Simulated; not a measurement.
# Se7SMo16, PBEsol: a self-consistent calculation at fixed positions

Program: an electronic-structure code (development build), plane waves with its own PAW datasets. The cell is a crystal's, with a point defect. It was generated, and needn't be a real material.

## Input

Lengths are in Å, energies in eV and positions fractional. Keys for the starting density, mixing and convergence are left out.

```yaml
crystal:
  lattice:
    - [-4.050699, 8.097362, 4.028103]
    - [4.003656, -4.085728, 8.083259]
    - [3.986972, 4.027263, -0.020891]
  atoms:
    - { symbol: Se, position: [0.000673, 0.002834, 0.006624] }
    - { symbol: Se, position: [0.998627, 0.494376, 0.508016] }
    - { symbol: Se, position: [0.494811, 0.749096, 0.758031] }
    - { symbol: Se, position: [0.507117, 0.26301, 0.241642] }
    - { symbol: S, position: [0.125444, 0.18854, 0.439651] }
    - { symbol: Se, position: [0.130904, 0.691272, 0.939208] }
    - { symbol: Se, position: [0.624144, 0.945687, 0.17886] }
    - { symbol: Se, position: [0.626233, 0.436779, 0.6936] }
    - { symbol: Mo, position: [0.309585, 0.461031, 0.085991] }
    - { symbol: Mo, position: [0.316136, 0.978931, 0.597745] }
    - { symbol: Mo, position: [0.810352, 0.223473, 0.832547] }
    - { symbol: Mo, position: [0.814128, 0.714548, 0.329142] }
    - { symbol: Mo, position: [0.064405, 0.348517, 0.960892] }
    - { symbol: Mo, position: [0.063369, 0.844519, 0.46995] }
    - { symbol: Mo, position: [0.561526, 0.596435, 0.227548] }
    - { symbol: Mo, position: [0.562543, 0.099787, 0.719313] }
    - { symbol: Mo, position: [0.308126, 0.468277, 0.586551] }
    - { symbol: Mo, position: [0.311396, 0.96674, 0.084798] }
    - { symbol: Mo, position: [0.8076, 0.216482, 0.343667] }
    - { symbol: Mo, position: [0.812357, 0.7127, 0.843733] }
    - { symbol: Mo, position: [0.308648, 0.710365, 0.360616] }
    - { symbol: Mo, position: [0.322145, 0.211761, 0.829905] }
    - { symbol: Mo, position: [0.810128, 0.969671, 0.604095] }
    - { symbol: Mo, position: [0.81723, 0.472741, 0.083925] }
kpoints:
  mp_grid: { grid: [2, 2, 4], shift: [0.5, 0.0, 0.5] }
magnetization:
  spin_polarized: false
scf:
  occupations: { method: fermi_dirac }
  lower_state_search: "off"
hamiltonian:
  pseudopotentials: { kind: paw }
  xc: pbesol
basis:
  ecutwfc: 420
```

## Result

- Free energy: -117184.5643 eV per cell, -4882.6902 eV per atom (its zero depends on the PAW datasets)
- Energy extrapolated to zero smearing: -117184.1442 eV per cell
- Valence electrons: 342
- k-points at the start of the run: 8
- Spin: not polarised

Electrons near each atom are the smooth valence density's integral over a sphere (radii in Å: Se 1.40, S 1.32, Mo 1.40). The spheres may overlap, only waves up to 11 Å⁻¹ are summed, and the values aren't ionic charges.

| Atom | Electrons |
|---|---|
| Se 1 | 14.59 |
| Se 2 | 14.61 |
| Se 3 | 14.60 |
| Se 4 | 14.61 |
| S 5 | 4.86 |
| Se 6 | 14.61 |
| Se 7 | 14.60 |
| Se 8 | 14.61 |
| Mo 9 | 12.38 |
| Mo 10 | 12.43 |
| Mo 11 | 12.42 |
| Mo 12 | 12.40 |
| Mo 13 | 12.37 |
| Mo 14 | 12.34 |
| Mo 15 | 12.38 |
| Mo 16 | 12.46 |
| Mo 17 | 12.42 |
| Mo 18 | 12.38 |
| Mo 19 | 12.37 |
| Mo 20 | 12.40 |
| Mo 21 | 12.36 |
| Mo 22 | 12.45 |
| Mo 23 | 12.34 |
| Mo 24 | 12.42 |

Long-wave Fourier components of the smooth valence density, as its integral over the cell times exp(-iG·r), in electrons:

| h k l | d, Å | Re | Im |
|---|---|---|---|
| 0 1 0 | 9.749 | -5.81 | 6.23 |
| 1 0 0 | 9.333 | -7.68 | 6.64 |
| 1 -1 0 | 7.421 | -11.3 | -5.76 |
| 1 1 0 | 6.221 | 4.50 | 9.77 |
| 1 0 1 | 5.428 | 8.75 | -2.55 |
| 0 0 1 | 5.416 | 10.3 | 7.79 |
| 0 2 0 | 4.875 | 8.09 | 4.79 |
| 1 -1 1 | 4.871 | 6.92 | 0.23 |
| 0 1 1 | 4.818 | 9.05 | -3.56 |
| 1 -2 0 | 4.669 | -6.20 | -17.3 |
| 2 0 0 | 4.667 | -8.56 | 15.6 |
| 0 1 -1 | 4.656 | -7.31 | -14.5 |
| 1 1 1 | 4.624 | -6.09 | -17.8 |
| 2 -1 0 | 4.529 | -6.47 | 3.74 |

This state isn't known to be the ground state.
